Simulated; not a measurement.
# Al3Y3Ge2Co, r2SCAN: a self-consistent calculation at fixed positions

Program: an electronic-structure code (development build), plane waves with its own PAW datasets. The cell is a known structure type with other elements put in, at an estimated volume. It was generated, and needn't be a real material.

## Input

Lengths are in Å, energies in eV and positions fractional. Keys for the starting density, mixing and convergence are left out.

```yaml
crystal:
  lattice:
    - [7.047286, 0.0, 0.0]
    - [0.0, 7.047286, 0.0]
    - [0.0, 0.0, 4.215835]
  atoms:
    - { symbol: Al, position: [0.2268, 0.0, 0.5] }
    - { symbol: Al, position: [0.7732, 0.7732, 0.5] }
    - { symbol: Al, position: [0.0, 0.2268, 0.5] }
    - { symbol: "Y", position: [0.5963, 0.0, 0.0] }
    - { symbol: "Y", position: [0.4037, 0.4037, 0.0] }
    - { symbol: "Y", position: [0.0, 0.5963, 0.0] }
    - { symbol: Ge, position: [0.33333, 0.66667, 0.5] }
    - { symbol: Ge, position: [0.66667, 0.33333, 0.5] }
    - { symbol: Co, position: [0.0, 0.0, 0.0] }
kpoints:
  mp_grid: { grid: [3, 3, 4], shift: [0.5, 0.5, 0.0] }
magnetization:
  spin_polarized: false
scf:
  occupations: { method: cold, width: 0.1539 }
  lower_state_search: "off"
hamiltonian:
  pseudopotentials: { kind: paw }
  xc: r2scan
basis:
  ecutwfc: 500
```

## Result

- Free energy: -26937.1262 eV per cell, -2993.0140 eV per atom (its zero depends on the PAW datasets)
- Energy extrapolated to zero smearing: -26937.1290 eV per cell
- Valence electrons: 87
- k-points at the start of the run: 12
- Spin: not polarised

Electrons near each atom are the smooth valence density's integral over a sphere (radii in Å: Al 1.40, Y 1.40, Ge 1.40, Co 1.39). The spheres may overlap, only waves up to 11 Å⁻¹ are summed, and the values aren't ionic charges.

| Atom | Electrons |
|---|---|
| Al 1 | 2.18 |
| Al 2 | 1.98 |
| Al 3 | 2.18 |
| Y 4 | 8.86 |
| Y 5 | 8.92 |
| Y 6 | 8.86 |
| Ge 7 | 12.99 |
| Ge 8 | 12.99 |
| Co 9 | 16.46 |

Long-wave Fourier components of the smooth valence density, as its integral over the cell times exp(-iG·r), in electrons:

| h k l | d, Å | Re | Im |
|---|---|---|---|
| 0 1 0 | 7.047 | 0.03 | 0.05 |
| 1 0 0 | 7.047 | 0.03 | 0.05 |
| 1 1 0 | 4.983 | 27.9 | 13.8 |
| 1 -1 0 | 4.983 | 0.22 | 0.00 |
| 0 0 1 | 4.216 | 9.18 | 0.00 |
| 0 1 1 | 3.618 | 19.2 | 0.07 |
| 0 1 -1 | 3.618 | 19.2 | 0.07 |
| 1 0 1 | 3.618 | 19.2 | 0.07 |
| 1 0 -1 | 3.618 | 19.2 | 0.07 |
| 0 2 0 | 3.524 | 12.6 | -0.01 |
| 2 0 0 | 3.524 | 12.6 | -0.01 |
| 1 1 1 | 3.219 | -13.8 | 12.8 |
| 1 1 -1 | 3.219 | -13.8 | 12.8 |
| 1 -1 1 | 3.219 | 18.7 | 0.00 |

This state isn't known to be the ground state.
